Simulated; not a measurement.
# Pt6Yb2, PBE +U: a self-consistent calculation at fixed positions

Program: an electronic-structure code (development build), plane waves with its own PAW datasets. The cell matches entry 1538195 of the Crystallography Open Database, at 1.041 times its volume per atom.

## Input

Lengths are in Å, energies in eV and positions fractional. Keys for the starting density, mixing and convergence are left out.

```yaml
crystal:
  lattice:
    - [4.09427338, 4.09427338, 0.0]
    - [4.09427338, -4.09427338, 0.0]
    - [0.0, 0.0, 4.09427338]
  atoms:
    - { symbol: Pt, position: [0.25, 0.75, 0.5], spin: 0.0 }
    - { symbol: Pt, position: [0.75, 0.25, 0.5], spin: 0.0 }
    - { symbol: Pt, position: [0.25, 0.25, 0.5], spin: 0.0 }
    - { symbol: Pt, position: [0.75, 0.75, 0.5], spin: 0.0 }
    - { symbol: Pt, position: [0.0, 0.5, 0.0], spin: 0.0 }
    - { symbol: Pt, position: [0.5, 0.0, 0.0], spin: 0.0 }
    - { symbol: Yb, position: [0.0, 0.0, 0.0], spin: 1.0 }
    - { symbol: Yb, position: [0.5, 0.5, 0.0], spin: -1.0 }
kpoints:
  mp_grid: { grid: [3, 3, 5], shift: [0.0, 0.0, 0.0] }
magnetization:
  spin_polarized: true
scf:
  occupations: { method: gaussian, width: 0.2754 }
hamiltonian:
  pseudopotentials: { kind: paw }
  xc: pbe
  hubbard:
    projectors: all-electron-ortho-atomic
    sites: [{ species: Yb, l: f, u: 8.1, j: 0.58 }]
basis:
  ecutwfc: 420
```

## Result

- Free energy: -102732.7478 eV per cell, -12841.5935 eV per atom (its zero depends on the PAW datasets)
- Energy extrapolated to zero smearing: -102732.6638 eV per cell
- Valence electrons: 156
- k-points at the start of the run: 9
- Spin: collinear
- Total spin moment of the cell: about 0.0 μB

Electrons near each atom are the smooth valence density's integral over a sphere (radii in Å: Pt 1.40, Yb 1.40). The spheres may overlap, only waves up to 11 Å⁻¹ are summed, and the values aren't ionic charges. The spin moments are the program's own, from other spheres that don't overlap.

| Atom | Electrons | Spin moment, μB |
|---|---|---|
| Pt 1 | 16.99 | 0.00 |
| Pt 2 | 16.99 | 0.00 |
| Pt 3 | 16.99 | 0.00 |
| Pt 4 | 16.99 | 0.00 |
| Pt 5 | 17.00 | 0.00 |
| Pt 6 | 17.00 | 0.00 |
| Yb 7 | 22.13 | 0.99 |
| Yb 8 | 22.13 | -0.99 |

Long-wave Fourier components of the smooth valence density, as its integral over the cell times exp(-iG·r), in electrons:

| h k l | d, Å | Re | Im |
|---|---|---|---|
| 0 0 1 | 4.094 | 10.9 | 0.00 |
| 1 1 0 | 4.094 | 10.8 | 0.00 |
| 1 -1 0 | 4.094 | 10.8 | 0.00 |
| 0 2 0 | 2.895 | 10.8 | 0.00 |
| 1 1 1 | 2.895 | 10.8 | 0.00 |
| 1 1 -1 | 2.895 | 10.8 | 0.00 |
| 1 -1 1 | 2.895 | 10.8 | 0.00 |
| 1 -1 -1 | 2.895 | 10.8 | 0.00 |
| 2 0 0 | 2.895 | 10.8 | 0.00 |
| 0 2 1 | 2.364 | 76.8 | 0.00 |
| 0 2 -1 | 2.364 | 76.8 | 0.00 |
| 2 0 1 | 2.364 | 76.8 | 0.00 |
| 2 0 -1 | 2.364 | 76.8 | 0.00 |
| 0 0 2 | 2.047 | 63.7 | 0.00 |

This state isn't known to be the ground state.
